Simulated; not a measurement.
# O6Ba2Co2, B3LYP5: a self-consistent calculation at fixed positions

Program: an electronic-structure code (development build), plane waves with its own PAW datasets. The cell matches entry 4124649 of the Crystallography Open Database, at 1.017 times its volume per atom.

## Input

Lengths are in Å, energies in eV and positions fractional. Keys for the starting density, mixing and convergence are left out.

```yaml
crystal:
  lattice:
    - [2.810717, 4.868303, 0.0]
    - [-2.810717, 4.868303, 0.0]
    - [0.0, 0.0, 4.847104]
  atoms:
    - { symbol: O, position: [0.83333, 0.83333, 0.25] }
    - { symbol: O, position: [0.16667, 0.66666, 0.75] }
    - { symbol: O, position: [0.33334, 0.83333, 0.25] }
    - { symbol: O, position: [0.16667, 0.16667, 0.75] }
    - { symbol: O, position: [0.83333, 0.33334, 0.25] }
    - { symbol: O, position: [0.66666, 0.16667, 0.75] }
    - { symbol: Ba, position: [0.3333, 0.3334, 0.25] }
    - { symbol: Ba, position: [0.6666, 0.6667, 0.75] }
    - { symbol: Co, position: [0.0, 0.0, 0.0] }
    - { symbol: Co, position: [0.0, 0.0, 0.5] }
kpoints:
  mp_grid: { grid: [2, 2, 2], shift: [0, 0, 0] }
magnetization:
  spin_polarized: false
scf:
  occupations: { method: fermi_dirac, width: 0.0732 }
hamiltonian:
  pseudopotentials: { kind: paw }
  xc: b3lyp5
basis:
  ecutwfc: 420
```

## Result

The hybrid ran on the mesh above. Its free energy and density were then corrected to a 4×4×4 mesh, by adding the change that a BLYP run showed between the two meshes.

- Free energy: -25587.8313 eV per cell, -2558.7831 eV per atom (its zero depends on the PAW datasets)
- Valence electrons: 90
- k-points at the start of the run: 6
- Spin: not polarised

Electrons near each atom are the smooth valence density's integral over a sphere (radii in Å: O 0.95, Ba 1.40, Co 1.39). The spheres may overlap, only waves up to 11 Å⁻¹ are summed, and the values aren't ionic charges.

| Atom | Electrons |
|---|---|
| O 1 | 5.59 |
| O 2 | 5.58 |
| O 3 | 5.58 |
| O 4 | 5.59 |
| O 5 | 5.58 |
| O 6 | 5.58 |
| Ba 7 | 7.33 |
| Ba 8 | 7.33 |
| Co 9 | 17.11 |
| Co 10 | 17.11 |

Long-wave Fourier components of the smooth valence density, as its integral over the cell times exp(-iG·r), in electrons:

| h k l | d, Å | Re | Im |
|---|---|---|---|
| 0 1 0 | 4.868 | 28.6 | 0.00 |
| 1 0 0 | 4.868 | 28.6 | 0.00 |
| 1 1 0 | 4.868 | 28.6 | 0.00 |
| 0 1 1 | 3.435 | 0.95 | 0.00 |
| 0 1 -1 | 3.435 | -0.95 | 0.00 |
| 1 0 1 | 3.435 | 0.95 | 0.00 |
| 1 0 -1 | 3.435 | -0.95 | 0.00 |
| 1 1 1 | 3.435 | -0.90 | 0.00 |
| 1 1 -1 | 3.435 | 0.90 | 0.00 |
| 1 -1 0 | 2.811 | 21.3 | 0.00 |
| 1 2 0 | 2.811 | 21.3 | 0.00 |
| 2 1 0 | 2.811 | 21.3 | 0.00 |
| 0 2 0 | 2.434 | 8.57 | 0.00 |
| 2 0 0 | 2.434 | 8.57 | 0.00 |

This state isn't known to be the ground state.
